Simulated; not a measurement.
# O6Sr2GdRe, PBE: a self-consistent calculation at fixed positions

Program: an electronic-structure code (development build), plane waves with its own PAW datasets. The cell is disordered. It was generated, and needn't be a real material.

## Input

Lengths are in Å, energies in eV and positions fractional. Keys for the starting density, mixing and convergence are left out.

```yaml
crystal:
  lattice:
    - [5.270344, 1.455039, 0.643739]
    - [-0.382103, 6.062313, 0.74182]
    - [-0.446592, 0.135306, 4.911192]
  atoms:
    - { symbol: O, position: [0.886055, 0.236091, 0.226366] }
    - { symbol: O, position: [0.641389, 0.132955, 0.66782] }
    - { symbol: O, position: [0.087726, 0.415177, 0.118401] }
    - { symbol: O, position: [0.187586, 0.417614, 0.779628] }
    - { symbol: O, position: [0.645787, 0.926531, 0.952867] }
    - { symbol: O, position: [0.764424, 0.370188, 0.674408] }
    - { symbol: Sr, position: [0.503073, 0.537296, 0.059427] }
    - { symbol: Sr, position: [0.096002, 0.022061, 0.847201] }
    - { symbol: Gd, position: [0.908646, 0.715608, 0.41999] }
    - { symbol: Re, position: [0.415356, 0.070454, 0.32357] }
kpoints:
  mp_grid: { grid: [4, 3, 4], shift: [0.5, 0.5, 0.0] }
magnetization:
  spin_polarized: false
scf:
  occupations: { method: cold, width: 0.017 }
  lower_state_search: "off"
hamiltonian:
  pseudopotentials: { kind: paw }
  xc: pbe
basis:
  ecutwfc: 420
```

## Result

- Free energy: -30673.7316 eV per cell, -3067.3732 eV per atom (its zero depends on the PAW datasets)
- Energy extrapolated to zero smearing: -30673.7319 eV per cell
- Valence electrons: 89
- k-points at the start of the run: 24
- Spin: not polarised

Electrons near each atom are the smooth valence density's integral over a sphere (radii in Å: O 0.95, Sr 1.40, Gd 1.40, Re 1.40). The spheres may overlap, only waves up to 11 Å⁻¹ are summed, and the values aren't ionic charges.

| Atom | Electrons |
|---|---|
| O 1 | 5.42 |
| O 2 | 5.40 |
| O 3 | 5.45 |
| O 4 | 5.46 |
| O 5 | 5.49 |
| O 6 | 5.48 |
| Sr 7 | 8.12 |
| Sr 8 | 8.15 |
| Gd 9 | 15.79 |
| Re 10 | 13.24 |

Long-wave Fourier components of the smooth valence density, as its integral over the cell times exp(-iG·r), in electrons:

| h k l | d, Å | Re | Im |
|---|---|---|---|
| 0 1 0 | 5.908 | 4.01 | -6.79 |
| 1 0 0 | 5.375 | 4.99 | 7.52 |
| 0 0 1 | 4.875 | -1.35 | -6.70 |
| 1 1 0 | 4.479 | -15.3 | 5.34 |
| 0 1 1 | 4.070 | 1.48 | -6.62 |
| 1 0 1 | 3.618 | -6.74 | -6.94 |
| 1 -1 0 | 3.611 | -4.88 | -5.40 |
| 1 0 -1 | 3.604 | -4.07 | -8.53 |
| 0 1 -1 | 3.512 | -7.87 | -4.29 |
| 1 1 1 | 3.508 | 7.52 | 3.36 |
| 1 1 -1 | 3.122 | 9.75 | -18.7 |
| 1 -1 -1 | 3.033 | 12.9 | 19.3 |
| 0 2 0 | 2.954 | 6.18 | -3.20 |
| 1 2 0 | 2.859 | -13.5 | -7.00 |

This state isn't known to be the ground state.
